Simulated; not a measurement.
# SeCNi3, a composed functional: a self-consistent calculation at fixed positions

Program: an electronic-structure code (development build), plane waves with its own PAW datasets. The cell is a known structure type with other elements put in, at an estimated volume. It was generated, and needn't be a real material.

## Input

Lengths are in Å, energies in eV and positions fractional. Keys for the starting density, mixing and convergence are left out.

```yaml
crystal:
  lattice:
    - [4.05545, 0.0, 0.0]
    - [0.0, 4.05545, 0.0]
    - [0.0, 0.0, 4.05545]
  atoms:
    - { symbol: Se, position: [0.0, 0.0, 0.0] }
    - { symbol: C, position: [0.5, 0.5, 0.5] }
    - { symbol: Ni, position: [0.0, 0.5, 0.5] }
    - { symbol: Ni, position: [0.5, 0.0, 0.5] }
    - { symbol: Ni, position: [0.5, 0.5, 0.0] }
kpoints:
  mp_grid: { grid: [3, 3, 3], shift: [0, 0, 0] }
magnetization:
  spin_polarized: false
scf:
  occupations: { method: fermi_dirac }
hamiltonian:
  pseudopotentials: { kind: paw }
  xc: { preset: r2scan0, exx: 0.128 }
basis:
  ecutwfc: 500
```

## Result

The hybrid ran on the mesh above. Its free energy and density were then corrected to a 5×5×5 mesh, by adding the change that an r2SCAN run showed between the two meshes.

- Free energy: -23258.0638 eV per cell, -4651.6128 eV per atom (its zero depends on the PAW datasets)
- Valence electrons: 74
- k-points at the start of the run: 4
- Spin: not polarised

Electrons near each atom are the smooth valence density's integral over a sphere (radii in Å: Se 1.40, C 1.06, Ni 1.38). The spheres may overlap, only waves up to 11 Å⁻¹ are summed, and the values aren't ionic charges.

| Atom | Electrons |
|---|---|
| Se 1 | 14.68 |
| C 2 | 3.76 |
| Ni 3 | 17.50 |
| Ni 4 | 17.50 |
| Ni 5 | 17.50 |

Long-wave Fourier components of the smooth valence density, as its integral over the cell times exp(-iG·r), in electrons:

| h k l | d, Å | Re | Im |
|---|---|---|---|
| 0 0 1 | 4.056 | -5.58 | 0.00 |
| 0 1 0 | 4.056 | -5.58 | 0.00 |
| 1 0 0 | 4.056 | -5.58 | 0.00 |
| 0 1 1 | 2.868 | -0.63 | 0.00 |
| 0 1 -1 | 2.868 | -0.63 | 0.00 |
| 1 0 1 | 2.868 | -0.63 | 0.00 |
| 1 0 -1 | 2.868 | -0.63 | 0.00 |
| 1 1 0 | 2.868 | -0.63 | 0.00 |
| 1 -1 0 | 2.868 | -0.63 | 0.00 |
| 1 1 1 | 2.341 | 42.9 | 0.00 |
| 1 1 -1 | 2.341 | 42.9 | 0.00 |
| 1 -1 1 | 2.341 | 42.9 | 0.00 |
| 1 -1 -1 | 2.341 | 42.9 | 0.00 |
| 0 0 2 | 2.028 | 41.0 | 0.00 |

This state isn't known to be the ground state.
